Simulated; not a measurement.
# K2SnCl6, r2SCAN: a self-consistent calculation at fixed positions

Program: an electronic-structure code (development build), plane waves with its own PAW datasets. The cell is a known structure type with other elements put in, at an estimated volume, with no exact symmetry. It was generated, and needn't be a real material.

## Input

Lengths are in Å, energies in eV and positions fractional. Keys for the starting density, mixing and convergence are left out.

```yaml
crystal:
  lattice:
    - [-0.01156647, 4.8985042, 4.89856683]
    - [4.89596788, -0.01074527, 4.89774563]
    - [4.89059929, 4.89231441, -0.00537668]
  atoms:
    - { symbol: K, position: [0.259319, 0.227534, 0.265485] }
    - { symbol: K, position: [0.752653, 0.740902, 0.740977] }
    - { symbol: Sn, position: [0.951125, 0.026731, 0.02075] }
    - { symbol: Cl, position: [0.743811, 0.261323, 0.224954] }
    - { symbol: Cl, position: [0.243965, 0.794113, 0.24815] }
    - { symbol: Cl, position: [0.270336, 0.752399, 0.7294] }
    - { symbol: Cl, position: [0.817299, 0.241164, 0.738525] }
    - { symbol: Cl, position: [0.293203, 0.25638, 0.730817] }
    - { symbol: Cl, position: [0.767001, 0.764189, 0.283659] }
kpoints:
  mp_grid: { grid: [3, 3, 3], shift: [0.0, 0.0, 0.0] }
magnetization:
  spin_polarized: false
scf:
  occupations: { method: fermi_dirac }
  lower_state_search: "off"
hamiltonian:
  pseudopotentials: { kind: paw }
  xc: r2scan
basis:
  ecutwfc: 500
```

## Result

- Free energy: -15637.6198 eV per cell, -1737.5133 eV per atom (its zero depends on the PAW datasets)
- Energy extrapolated to zero smearing: -15637.6198 eV per cell
- Valence electrons: 74
- k-points at the start of the run: 14
- Spin: not polarised

Electrons near each atom are the smooth valence density's integral over a sphere (radii in Å: K 1.40, Sn 1.40, Cl 1.28). The spheres may overlap, only waves up to 11 Å⁻¹ are summed, and the values aren't ionic charges.

| Atom | Electrons |
|---|---|
| K 1 | 7.80 |
| K 2 | 7.80 |
| Sn 3 | 12.72 |
| Cl 4 | 6.40 |
| Cl 5 | 6.22 |
| Cl 6 | 6.20 |
| Cl 7 | 6.44 |
| Cl 8 | 6.20 |
| Cl 9 | 6.35 |

Long-wave Fourier components of the smooth valence density, as the integral over the cell of the density times exp(-iG·r), in electrons:

| h k l | d, Å | Re | Im |
|---|---|---|---|
| 1 0 0 | 5.665 | 11.2 | 2.73 |
| 0 1 0 | 5.664 | 13.8 | -1.98 |
| 0 0 1 | 5.656 | 8.11 | -1.17 |
| 1 1 1 | 5.648 | 14.6 | -0.46 |
| 1 1 0 | 4.901 | 7.66 | -0.77 |
| 1 0 1 | 4.901 | 7.92 | 2.82 |
| 0 1 1 | 4.899 | 7.09 | -7.32 |
| 1 -1 0 | 3.471 | 11.3 | 2.17 |
| 0 1 -1 | 3.467 | 11.6 | 0.91 |
| 1 0 -1 | 3.467 | 10.8 | 4.60 |
| 2 1 1 | 3.464 | 13.3 | 10.5 |
| 1 2 1 | 3.463 | 11.5 | 0.02 |
| 1 1 2 | 3.459 | 11.2 | -3.38 |
| 1 -1 1 | 2.958 | 2.32 | 2.96 |

This state isn't known to be the ground state.
